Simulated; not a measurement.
# Sr2Fe2O4, PBE +U: a self-consistent calculation at fixed positions

Program: an electronic-structure code (development build), plane waves with its own PAW datasets. The cell is a slab in vacuum. It was generated, and needn't be a real material.

## Input

Lengths are in Å, energies in eV and positions fractional. Keys for the starting density, mixing and convergence are left out.

```yaml
crystal:
  lattice:
    - [5.292508, 0.0, 0.0]
    - [-0.011272, -3.993603, 0.0]
    - [0.0, 0.0, 21.11436]
  atoms:
    - { symbol: Sr, position: [0.657447, 0.491199, 0.4066378] }
    - { symbol: Sr, position: [0.998288, 0.51269, 0.53030037] }
    - { symbol: Fe, position: [0.092962, 0.970336, 0.40256963] }
    - { symbol: Fe, position: [0.533769, 0.037816, 0.53651579] }
    - { symbol: O, position: [0.807182, 0.974611, 0.46483422] }
    - { symbol: O, position: [0.306651, 0.99602, 0.59743038] }
    - { symbol: O, position: [0.147462, 0.533022, 0.41969318] }
    - { symbol: O, position: [0.575138, 0.53477, 0.52165619] }
kpoints:
  mp_grid: { grid: [4, 5, 1], shift: [0.0, 0.0, 0.0] }
magnetization:
  spin_polarized: true
scf:
  occupations: { method: fermi_dirac }
hamiltonian:
  pseudopotentials: { kind: paw }
  xc: pbe
  hubbard:
    projectors: all-electron-ortho-atomic
    sites: [{ species: Fe, l: d, u_eff: 2.98 }]
efield:
  axis: 3
  dipole_correction: true
basis:
  ecutwfc: 420
```

## Result

- Free energy: -18317.5213 eV per cell, -2289.6902 eV per atom (its zero depends on the PAW datasets)
- Energy extrapolated to zero smearing: -18317.4963 eV per cell
- Valence electrons: 76
- k-points at the start of the run: 11
- Spin: collinear
- Total spin moment of the cell: about 6.3 μB

Electrons near each atom are the smooth valence density's integral over a sphere (radii in Å: Sr 1.40, Fe 1.40, O 0.95). The spheres may overlap, only waves up to 11 Å⁻¹ are summed, and the values aren't ionic charges. The spin moments are the program's own, from other spheres that don't overlap.

| Atom | Electrons | Spin moment, μB |
|---|---|---|
| Sr 1 | 8.14 | -0.01 |
| Sr 2 | 8.16 | 0.00 |
| Fe 3 | 15.70 | 2.75 |
| Fe 4 | 15.93 | 2.55 |
| O 5 | 5.69 | 0.03 |
| O 6 | 5.53 | 0.12 |
| O 7 | 5.67 | 0.04 |
| O 8 | 5.67 | -0.01 |

Long-wave Fourier components of the smooth valence density, as its integral over the cell times exp(-iG·r), in electrons:

| h k l | d, Å | Re | Im |
|---|---|---|---|
| 0 0 1 | 21.114 | -68.0 | -8.94 |
| 0 0 2 | 10.557 | 47.3 | 13.1 |
| 0 0 3 | 7.038 | -21.7 | -10.1 |
| 1 0 0 | 5.293 | -0.22 | -0.67 |
| 0 0 4 | 5.279 | -0.44 | 1.13 |
| 1 0 1 | 5.134 | 1.50 | -11.2 |
| 1 0 -1 | 5.134 | 1.64 | 9.20 |
| 1 0 2 | 4.731 | -4.68 | 22.7 |
| 1 0 -2 | 4.731 | -5.32 | -12.1 |
| 1 0 3 | 4.230 | 8.20 | -30.2 |
| 1 0 -3 | 4.230 | 9.70 | 9.42 |
| 0 0 5 | 4.223 | 13.3 | 10.6 |
| 0 1 0 | 3.994 | 13.1 | 2.74 |
| 0 1 1 | 3.924 | -8.89 | -0.86 |

This state isn't known to be the ground state.
